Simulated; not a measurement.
# Pb4O2F2Cl2, B3LYP: a self-consistent calculation at fixed positions

Program: an electronic-structure code (development build), plane waves with its own PAW datasets. The cell is strained, with displaced atoms. It was generated, and needn't be a real material.

## Input

Lengths are in Å, energies in eV and positions fractional. Keys for the starting density, mixing and convergence are left out.

```yaml
crystal:
  lattice:
    - [-5.777701, -0.169147, 0.072564]
    - [-0.169289, -6.033248, -0.097925]
    - [0.005126, 3.123843, 6.231025]
  atoms:
    - { symbol: Pb, position: [0.769314, 0.871564, 0.288001] }
    - { symbol: Pb, position: [0.201301, 0.389665, 0.30022] }
    - { symbol: Pb, position: [0.791628, 0.601111, 0.694698] }
    - { symbol: Pb, position: [0.247291, 0.075647, 0.692312] }
    - { symbol: O, position: [0.997666, 0.285224, 0.476481] }
    - { symbol: O, position: [0.972879, 0.729668, 0.499593] }
    - { symbol: F, position: [0.497028, 0.236, 0.480255] }
    - { symbol: F, position: [0.511921, 0.776238, 0.511928] }
    - { symbol: Cl, position: [0.767961, 0.258193, 0.992443] }
    - { symbol: Cl, position: [0.214425, 0.778352, 0.058703] }
kpoints:
  mp_grid: { grid: [2, 2, 2], shift: [0, 0, 0] }
magnetization:
  spin_polarized: false
scf:
  occupations: { method: fermi_dirac }
hamiltonian:
  pseudopotentials: { kind: paw }
  xc: b3lyp
basis:
  ecutwfc: 420
```

## Result

The hybrid ran on the mesh above. Its free energy and density were then corrected to a 3×4×3 mesh, by adding the change that a BLYP run showed between the two meshes.

- Free energy: -52620.9834 eV per cell, -5262.0983 eV per atom (its zero depends on the PAW datasets)
- Valence electrons: 96
- k-points at the start of the run: 8
- Spin: not polarised

Electrons near each atom are the smooth valence density's integral over a sphere (radii in Å: Pb 1.40, O 0.95, F 0.96, Cl 1.28). The spheres may overlap, only waves up to 11 Å⁻¹ are summed, and the values aren't ionic charges.

| Atom | Electrons |
|---|---|
| Pb 1 | 11.80 |
| Pb 2 | 12.07 |
| Pb 3 | 12.02 |
| Pb 4 | 11.76 |
| O 5 | 5.75 |
| O 6 | 5.72 |
| F 7 | 6.72 |
| F 8 | 6.75 |
| Cl 9 | 6.20 |
| Cl 10 | 6.21 |

Long-wave Fourier components of the smooth valence density, as its integral over the cell times exp(-iG·r), in electrons:

| h k l | d, Å | Re | Im |
|---|---|---|---|
| 0 0 1 | 6.178 | -27.2 | -3.71 |
| 1 0 0 | 5.769 | 7.86 | 1.66 |
| 0 1 -1 | 5.489 | 1.54 | -1.94 |
| 0 1 0 | 5.341 | 0.40 | 2.26 |
| 1 0 1 | 4.274 | -0.02 | -2.30 |
| 1 0 -1 | 4.161 | 2.82 | 2.15 |
| 1 1 -1 | 4.061 | -4.27 | -0.09 |
| 1 1 0 | 4.049 | -20.6 | -2.41 |
| 1 -1 1 | 3.898 | 15.7 | -1.06 |
| 1 -1 0 | 3.802 | 7.68 | -4.21 |
| 0 1 -2 | 3.456 | -8.00 | -0.17 |
| 0 1 1 | 3.346 | 0.35 | 0.54 |
| 0 0 2 | 3.089 | 1.63 | -2.17 |
| 0 2 -1 | 3.011 | -17.3 | -6.56 |

This state isn't known to be the ground state.
